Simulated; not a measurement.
# Ta2O9SrPb3, a composed functional: a self-consistent calculation at fixed positions

Program: an electronic-structure code (development build), plane waves with its own PAW datasets. The cell is a known structure type with other elements put in, at an estimated volume. It was generated, and needn't be a real material.

## Input

Lengths are in Å, energies in eV and positions fractional. Keys for the starting density, mixing and convergence are left out.

```yaml
crystal:
  lattice:
    - [2.876055, 4.981472, 0.0]
    - [-2.876055, 4.981472, 0.0]
    - [0.0, 0.0, 7.221556]
  atoms:
    - { symbol: Ta, position: [0.3333, 0.3334, 0.1667] }
    - { symbol: Ta, position: [0.6667, 0.6666, 0.8333] }
    - { symbol: O, position: [0.1667, 0.6666, 0.3333] }
    - { symbol: O, position: [0.1667, 0.1667, 0.3333] }
    - { symbol: O, position: [0.6666, 0.1667, 0.3333] }
    - { symbol: O, position: [0.8333, 0.3334, 0.6667] }
    - { symbol: O, position: [0.3334, 0.8333, 0.6667] }
    - { symbol: O, position: [0.8333, 0.8333, 0.6667] }
    - { symbol: Sr, position: [0.0, 0.0, 0.5] }
    - { symbol: Pb, position: [0.0, 0.0, 0.0] }
    - { symbol: O, position: [0.5, 0.5, 0.0] }
    - { symbol: O, position: [0.0, 0.5, 0.0] }
    - { symbol: O, position: [0.5, 0.0, 0.0] }
    - { symbol: Pb, position: [0.3333, 0.3334, 0.6667] }
    - { symbol: Pb, position: [0.6667, 0.6666, 0.3333] }
kpoints:
  mp_grid: { grid: [4, 4, 3], shift: [0.0, 0.0, 0.0] }
magnetization:
  spin_polarized: false
scf:
  occupations: { method: fermi_dirac }
  lower_state_search: "off"
hamiltonian:
  pseudopotentials: { kind: paw }
  xc:
    exchange: { pbe: { weight: 1.0, kappa: 0.884, mu: 0.2739 } }
    correlation: lyp
basis:
  ecutwfc: 420
```

## Result

- Free energy: -64688.8324 eV per cell, -4312.5888 eV per atom (its zero depends on the PAW datasets)
- Energy extrapolated to zero smearing: -64688.8324 eV per cell
- Valence electrons: 132
- k-points at the start of the run: 17
- Spin: not polarised

Electrons near each atom are the smooth valence density's integral over a sphere (radii in Å: Ta 1.40, O 0.95, Sr 1.40, Pb 1.40). The spheres may overlap, only waves up to 11 Å⁻¹ are summed, and the values aren't ionic charges.

| Atom | Electrons |
|---|---|
| Ta 1 | 11.50 |
| Ta 2 | 11.50 |
| O 3 | 5.73 |
| O 4 | 5.73 |
| O 5 | 5.73 |
| O 6 | 5.73 |
| O 7 | 5.73 |
| O 8 | 5.73 |
| Sr 9 | 9.34 |
| Pb 10 | 11.74 |
| O 11 | 5.77 |
| O 12 | 5.77 |
| O 13 | 5.76 |
| Pb 14 | 11.73 |
| Pb 15 | 11.73 |

Long-wave Fourier components of the smooth valence density, as its integral over the cell times exp(-iG·r), in electrons:

| h k l | d, Å | Re | Im |
|---|---|---|---|
| 0 0 1 | 7.222 | 2.37 | 0.00 |
| 0 1 0 | 4.981 | -2.16 | 0.00 |
| 1 1 0 | 4.981 | -2.14 | 0.00 |
| 1 0 0 | 4.981 | -2.14 | 0.00 |
| 0 1 1 | 4.101 | -10.7 | 0.00 |
| 0 1 -1 | 4.101 | 2.05 | 0.00 |
| 1 1 1 | 4.101 | 2.05 | 0.00 |
| 1 1 -1 | 4.101 | -10.7 | 0.00 |
| 1 0 1 | 4.101 | -10.7 | 0.00 |
| 1 0 -1 | 4.101 | 2.05 | 0.00 |
| 0 0 2 | 3.611 | -2.13 | 0.00 |
| 0 1 2 | 2.924 | -1.43 | 0.00 |
| 0 1 -2 | 2.924 | 25.4 | 0.00 |
| 1 0 2 | 2.924 | -1.44 | 0.00 |

This state isn't known to be the ground state.
